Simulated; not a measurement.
# As2CaZn2, a composed functional: a self-consistent calculation at fixed positions

Program: an electronic-structure code (development build), plane waves with its own PAW datasets. The cell is a known structure type with other elements put in, at an estimated volume, with no exact symmetry. It was generated, and needn't be a real material.

## Input

Lengths are in Å, energies in eV and positions fractional. Keys for the starting density, mixing and convergence are left out.

```yaml
crystal:
  lattice:
    - [4.21843935, -0.01670227, 0.02809718]
    - [-2.12368415, 3.62976767, -0.01125425]
    - [0.04732311, 0.00543386, 7.08123304]
  atoms:
    - { symbol: As, position: [0.307723, 0.659676, 0.246684] }
    - { symbol: As, position: [0.629932, 0.304477, 0.720593] }
    - { symbol: Ca, position: [0.013769, 0.972559, 0.995549] }
    - { symbol: Zn, position: [0.343754, 0.676491, 0.623714] }
    - { symbol: Zn, position: [0.612666, 0.283189, 0.343477] }
kpoints:
  mp_grid: { grid: [5, 5, 3], shift: [0.0, 0.0, 0.0] }
magnetization:
  spin_polarized: false
scf:
  occupations: { method: fermi_dirac }
  lower_state_search: "off"
hamiltonian:
  pseudopotentials: { kind: paw }
  xc: { exchange: { rpbe: 0.16, rpw86: 0.84 }, correlation: lyp }
basis:
  ecutwfc: 420
```

## Result

- Free energy: -18295.7686 eV per cell, -3659.1537 eV per atom (its zero depends on the PAW datasets)
- Energy extrapolated to zero smearing: -18295.7641 eV per cell
- Valence electrons: 64
- k-points at the start of the run: 38
- Spin: not polarised

Electrons near each atom are the smooth valence density's integral over a sphere (radii in Å: As 1.40, Ca 1.40, Zn 1.40). The spheres may overlap, only waves up to 11 Å⁻¹ are summed, and the values aren't ionic charges.

| Atom | Electrons |
|---|---|
| As 1 | 14.31 |
| As 2 | 14.28 |
| Ca 3 | 8.45 |
| Zn 4 | 11.32 |
| Zn 5 | 11.34 |

Long-wave Fourier components of the smooth valence density, as its integral over the cell times exp(-iG·r), in electrons:

| h k l | d, Å | Re | Im |
|---|---|---|---|
| 0 0 1 | 7.081 | -7.62 | -1.43 |
| 1 -1 0 | 3.658 | -14.8 | -2.78 |
| 1 0 0 | 3.632 | -17.6 | -4.61 |
| 0 1 0 | 3.621 | -9.62 | -0.78 |
| 0 0 2 | 3.540 | -18.7 | -4.89 |
| 1 -1 1 | 3.264 | 18.2 | 1.42 |
| 1 0 1 | 3.248 | 6.64 | -1.24 |
| 1 -1 -1 | 3.236 | 5.78 | -2.97 |
| 0 1 1 | 3.226 | 16.3 | 3.35 |
| 0 1 -1 | 3.222 | 3.98 | 1.07 |
| 1 0 -1 | 3.216 | 21.9 | 0.96 |
| 1 -1 2 | 2.558 | 25.7 | 4.15 |
| 1 0 2 | 2.551 | 7.00 | 1.35 |
| 0 1 2 | 2.534 | 23.9 | 7.63 |

This state isn't known to be the ground state.
